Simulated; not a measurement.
# Ag3Zn3Te6Br, PBEsol: a self-consistent calculation at fixed positions

Program: an electronic-structure code (development build), plane waves with its own PAW datasets. The cell is a crystal's, with a point defect. It was generated, and needn't be a real material.

## Input

Lengths are in Å, energies in eV and positions fractional. Keys for the starting density, mixing and convergence are left out.

```yaml
crystal:
  lattice:
    - [4.119532, 7.033149, -0.021153]
    - [-4.009992, 6.969906, 0.034179]
    - [-0.041426, 0.005631, 6.019578]
  atoms:
    - { symbol: Ag, position: [0.003214, 0.002354, 0.982782] }
    - { symbol: Zn, position: [0.500709, 0.500122, 0.505066] }
    - { symbol: Zn, position: [0.994469, 0.511328, 0.506772] }
    - { symbol: Zn, position: [0.496521, 0.998943, 0.515327] }
    - { symbol: Te, position: [0.17252, 0.666571, 0.753222] }
    - { symbol: Te, position: [0.159552, 0.181725, 0.75023] }
    - { symbol: Te, position: [0.659716, 0.167373, 0.754414] }
    - { symbol: Te, position: [0.842699, 0.330701, 0.250994] }
    - { symbol: Te, position: [0.331218, 0.839121, 0.249574] }
    - { symbol: Te, position: [0.824222, 0.832021, 0.249919] }
    - { symbol: Ag, position: [0.321165, 0.333122, 0.248578] }
    - { symbol: Ag, position: [0.671258, 0.659793, 0.742042] }
    - { symbol: Br, position: [0.066318, 0.95948, 0.519235] }
kpoints:
  mp_grid: { grid: [3, 3, 3], shift: [0.5, 0.5, 0.0] }
magnetization:
  spin_polarized: false
scf:
  occupations: { method: fermi_dirac, width: 0.071 }
  lower_state_search: "off"
hamiltonian:
  pseudopotentials: { kind: paw }
  xc: pbesol
total_charge: 1
basis:
  ecutwfc: 420
```

## Result

- Free energy: -76558.6510 eV per cell, -5889.1270 eV per atom (its zero depends on the PAW datasets)
- Energy extrapolated to zero smearing: -76558.5876 eV per cell
- Valence electrons: 195
- k-points at the start of the run: 14
- Spin: not polarised

Electrons near each atom are the smooth valence density's integral over a sphere (radii in Å: Ag 1.40, Zn 1.40, Te 1.40, Br 1.40). The spheres may overlap, only waves up to 11 Å⁻¹ are summed, and the values aren't ionic charges.

| Atom | Electrons |
|---|---|
| Ag 1 | 18.19 |
| Zn 2 | 11.09 |
| Zn 3 | 11.18 |
| Zn 4 | 11.12 |
| Te 5 | 14.07 |
| Te 6 | 14.03 |
| Te 7 | 13.97 |
| Te 8 | 13.95 |
| Te 9 | 14.04 |
| Te 10 | 13.96 |
| Ag 11 | 17.78 |
| Ag 12 | 17.84 |
| Br 13 | 6.28 |

Long-wave Fourier components of the smooth valence density, as its integral over the cell times exp(-iG·r), in electrons:

| h k l | d, Å | Re | Im |
|---|---|---|---|
| 1 0 0 | 7.078 | 9.82 | -3.16 |
| 1 1 0 | 7.001 | 5.65 | -2.89 |
| 0 1 0 | 6.982 | 7.43 | 0.63 |
| 0 0 1 | 6.019 | -20.8 | 4.24 |
| 1 0 -1 | 4.610 | 27.9 | 0.43 |
| 0 1 1 | 4.588 | 16.4 | -2.63 |
| 1 1 1 | 4.569 | 25.9 | 4.75 |
| 1 0 1 | 4.561 | 15.4 | 0.56 |
| 1 1 -1 | 4.560 | 17.3 | -1.73 |
| 0 1 -1 | 4.530 | 27.0 | -3.29 |
| 2 1 0 | 4.075 | 15.3 | -4.66 |
| 1 -1 0 | 4.064 | 15.2 | -1.49 |
| 1 2 0 | 4.020 | 16.0 | 1.60 |
| 2 0 0 | 3.539 | -3.84 | -3.66 |

This state isn't known to be the ground state.
